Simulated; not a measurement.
# Te2Cu3O6Br2, r2SCAN: a self-consistent calculation at fixed positions

Program: an electronic-structure code (development build), plane waves with its own PAW datasets. The cell matches entry 1535050 of the Crystallography Open Database, at 1.016 times its volume per atom.

## Input

Lengths are in Å, energies in eV and positions fractional. Keys for the starting density, mixing and convergence are left out.

```yaml
crystal:
  lattice:
    - [-8.24460144, 0.0, 0.0]
    - [-1.40013138, -3.15616241, 4.47057905]
    - [-1.40013138, 3.15616241, 4.47057905]
  atoms:
    - { symbol: Te, position: [0.76057, 0.66206, 0.66206] }
    - { symbol: Te, position: [0.23943, 0.33794, 0.33794] }
    - { symbol: Cu, position: [0.64117, 0.08294, 0.08294] }
    - { symbol: Cu, position: [0.35883, 0.91706, 0.91706] }
    - { symbol: O, position: [0.6325, 0.3858, 0.779] }
    - { symbol: O, position: [0.3675, 0.221, 0.6142] }
    - { symbol: O, position: [0.3675, 0.6142, 0.221] }
    - { symbol: O, position: [0.6325, 0.779, 0.3858] }
    - { symbol: Cu, position: [0.5, 0.5, 0.5] }
    - { symbol: O, position: [0.3717, 0.1405, 0.1405] }
    - { symbol: O, position: [0.6283, 0.8595, 0.8595] }
    - { symbol: Br, position: [0.86042, 0.21243, 0.21243] }
    - { symbol: Br, position: [0.13958, 0.78757, 0.78757] }
kpoints:
  mp_grid: { grid: [3, 4, 4], shift: [0.0, 0.5, 0.5] }
magnetization:
  spin_polarized: false
scf:
  occupations: { method: methfessel_paxton, width: 0.2477 }
  lower_state_search: "off"
hamiltonian:
  pseudopotentials: { kind: paw }
  xc: r2scan
basis:
  ecutwfc: 500
```

## Result

- Free energy: -42875.2758 eV per cell, -3298.0981 eV per atom (its zero depends on the PAW datasets)
- Energy extrapolated to zero smearing: -42875.2685 eV per cell
- Valence electrons: 139
- k-points at the start of the run: 16
- Spin: not polarised

Electrons near each atom are the smooth valence density's integral over a sphere (radii in Å: Te 1.40, Cu 1.40, O 0.95, Br 1.40). The spheres may overlap, only waves up to 11 Å⁻¹ are summed, and the values aren't ionic charges.

| Atom | Electrons |
|---|---|
| Te 1 | 14.63 |
| Te 2 | 14.63 |
| Cu 3 | 18.79 |
| Cu 4 | 18.79 |
| O 5 | 5.76 |
| O 6 | 5.76 |
| O 7 | 5.76 |
| O 8 | 5.76 |
| Cu 9 | 18.90 |
| O 10 | 5.75 |
| O 11 | 5.75 |
| Br 12 | 6.07 |
| Br 13 | 6.07 |

Long-wave Fourier components of the smooth valence density, as its integral over the cell times exp(-iG·r), in electrons:

| h k l | d, Å | Re | Im |
|---|---|---|---|
| 1 0 0 | 7.868 | -54.7 | 0.00 |
| 0 1 0 | 5.157 | 2.42 | 0.00 |
| 0 0 1 | 5.157 | 2.42 | 0.00 |
| 1 1 0 | 4.700 | -10.6 | 0.00 |
| 1 0 1 | 4.700 | -10.6 | 0.00 |
| 1 1 1 | 4.509 | 13.6 | 0.00 |
| 0 1 1 | 4.471 | 22.8 | 0.00 |
| 1 0 -1 | 4.008 | 6.85 | 0.00 |
| 1 -1 0 | 4.008 | 6.85 | 0.00 |
| 2 0 0 | 3.934 | -16.4 | 0.00 |
| 2 1 1 | 3.521 | -5.48 | 0.00 |
| 1 -1 -1 | 3.467 | -81.5 | 0.00 |
| 2 0 1 | 3.425 | -9.94 | 0.00 |
| 2 1 0 | 3.425 | -9.94 | 0.00 |

This state isn't known to be the ground state.
